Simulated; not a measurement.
# CaO, a composed functional: a self-consistent calculation at fixed positions

Program: an electronic-structure code (development build), plane waves with its own PAW datasets. The cell matches entry 9006699 of the Crystallography Open Database, at 1.004 times its volume per atom.

## Input

Lengths are in Å, energies in eV and positions fractional. Keys for the starting density, mixing and convergence are left out.

```yaml
crystal:
  lattice:
    - [0.0, 2.42634298, 2.42634298]
    - [2.42634298, 0.0, 2.42634298]
    - [2.42634298, 2.42634298, 0.0]
  atoms:
    - { symbol: Ca, position: [0.0, 0.0, 0.0] }
    - { symbol: O, position: [0.5, 0.5, 0.5] }
kpoints:
  mp_grid: { grid: [6, 6, 6], shift: [0.0, 0.0, 0.0] }
magnetization:
  spin_polarized: false
scf:
  occupations: { method: fermi_dirac }
  lower_state_search: "off"
hamiltonian:
  pseudopotentials: { kind: paw }
  xc: { exchange: { rpw86: 0.42, slater: 0.58 }, correlation: lda }
basis:
  ecutwfc: 420
```

## Result

- Free energy: -2377.8989 eV per cell, -1188.9495 eV per atom (its zero depends on the PAW datasets)
- Energy extrapolated to zero smearing: -2377.8989 eV per cell
- Valence electrons: 16
- k-points at the start of the run: 16
- Spin: not polarised

Electrons near each atom are the smooth valence density's integral over a sphere (radii in Å: Ca 1.40, O 0.95). The spheres may overlap, only waves up to 11 Å⁻¹ are summed, and the values aren't ionic charges.

| Atom | Electrons |
|---|---|
| Ca 1 | 8.62 |
| O 2 | 5.65 |

Long-wave Fourier components of the smooth valence density, as its integral over the cell times exp(-iG·r), in electrons:

| h k l | d, Å | Re | Im |
|---|---|---|---|
| 0 0 1 | 2.802 | 0.97 | 0.00 |
| 0 1 0 | 2.802 | 0.97 | 0.00 |
| 1 0 0 | 2.802 | 0.97 | 0.00 |
| 1 1 1 | 2.802 | 0.97 | 0.00 |
| 0 1 1 | 2.426 | 8.50 | 0.00 |
| 1 0 1 | 2.426 | 8.50 | 0.00 |
| 1 1 0 | 2.426 | 8.50 | 0.00 |
| 1 2 1 | 1.716 | 5.04 | 0.00 |
| 2 1 1 | 1.716 | 5.04 | 0.00 |
| 0 1 -1 | 1.716 | 5.04 | 0.00 |
| 1 0 -1 | 1.716 | 5.04 | 0.00 |
| 1 1 2 | 1.716 | 5.04 | 0.00 |
| 1 -1 0 | 1.716 | 5.04 | 0.00 |
| 0 1 2 | 1.463 | 0.23 | 0.00 |

This state isn't known to be the ground state.
